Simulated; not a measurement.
# EuRhCr4Si2, r2SCAN: a self-consistent calculation at fixed positions

Program: an electronic-structure code (development build), plane waves with its own PAW datasets. The cell is a known structure type with other elements put in, at an estimated volume. It was generated, and needn't be a real material.

## Input

Lengths are in Å, energies in eV and positions fractional. Keys for the starting density, mixing and convergence are left out.

```yaml
crystal:
  lattice:
    - [4.09658, 0.0, 0.0]
    - [0.0, 4.09658, 0.0]
    - [0.0, 0.0, 8.131358]
  atoms:
    - { symbol: Eu, position: [0.0, 0.0, 0.5] }
    - { symbol: Rh, position: [0.0, 0.0, 0.0] }
    - { symbol: Cr, position: [0.0, 0.5, 0.168] }
    - { symbol: Cr, position: [0.5, 0.0, 0.168] }
    - { symbol: Cr, position: [0.0, 0.5, 0.832] }
    - { symbol: Cr, position: [0.5, 0.0, 0.832] }
    - { symbol: Si, position: [0.5, 0.5, 0.3574] }
    - { symbol: Si, position: [0.5, 0.5, 0.6426] }
kpoints:
  mp_grid: { grid: [5, 5, 3], shift: [0.0, 0.0, 0.5] }
magnetization:
  spin_polarized: false
scf:
  occupations: { method: cold, width: 0.0177 }
hamiltonian:
  pseudopotentials: { kind: paw }
  xc: r2scan
basis:
  ecutwfc: 500
```

## Result

- Free energy: -29993.7103 eV per cell, -3749.2138 eV per atom (its zero depends on the PAW datasets)
- Energy extrapolated to zero smearing: -29993.7103 eV per cell
- Valence electrons: 98
- k-points at the start of the run: 38 (the crystal's symmetry wasn't imposed)
- Spin: not polarised

Electrons near each atom are the smooth valence density's integral over a sphere (radii in Å: Eu 1.40, Rh 1.40, Cr 1.40, Si 1.40). The spheres may overlap, only waves up to 11 Å⁻¹ are summed, and the values aren't ionic charges.

| Atom | Electrons |
|---|---|
| Eu 1 | 14.68 |
| Rh 2 | 16.75 |
| Cr 3 | 13.39 |
| Cr 4 | 13.39 |
| Cr 5 | 13.39 |
| Cr 6 | 13.39 |
| Si 7 | 3.60 |
| Si 8 | 3.60 |

Long-wave Fourier components of the smooth valence density, as its integral over the cell times exp(-iG·r), in electrons:

| h k l | d, Å | Re | Im |
|---|---|---|---|
| 0 0 1 | 8.131 | 22.1 | 0.00 |
| 0 1 0 | 4.097 | 21.0 | 0.00 |
| 1 0 0 | 4.097 | 21.0 | 0.00 |
| 0 0 2 | 4.066 | 1.27 | 0.00 |
| 0 1 1 | 3.659 | 3.29 | 0.00 |
| 0 1 -1 | 3.659 | 3.29 | 0.00 |
| 1 0 1 | 3.659 | 3.28 | 0.00 |
| 1 0 -1 | 3.659 | 3.28 | 0.00 |
| 1 1 0 | 2.897 | -14.9 | 0.00 |
| 1 -1 0 | 2.897 | -14.9 | 0.00 |
| 0 1 2 | 2.886 | 19.9 | 0.00 |
| 0 1 -2 | 2.886 | 19.9 | 0.00 |
| 1 0 2 | 2.886 | 19.9 | 0.00 |
| 1 0 -2 | 2.886 | 19.9 | 0.00 |

This state isn't known to be the ground state.
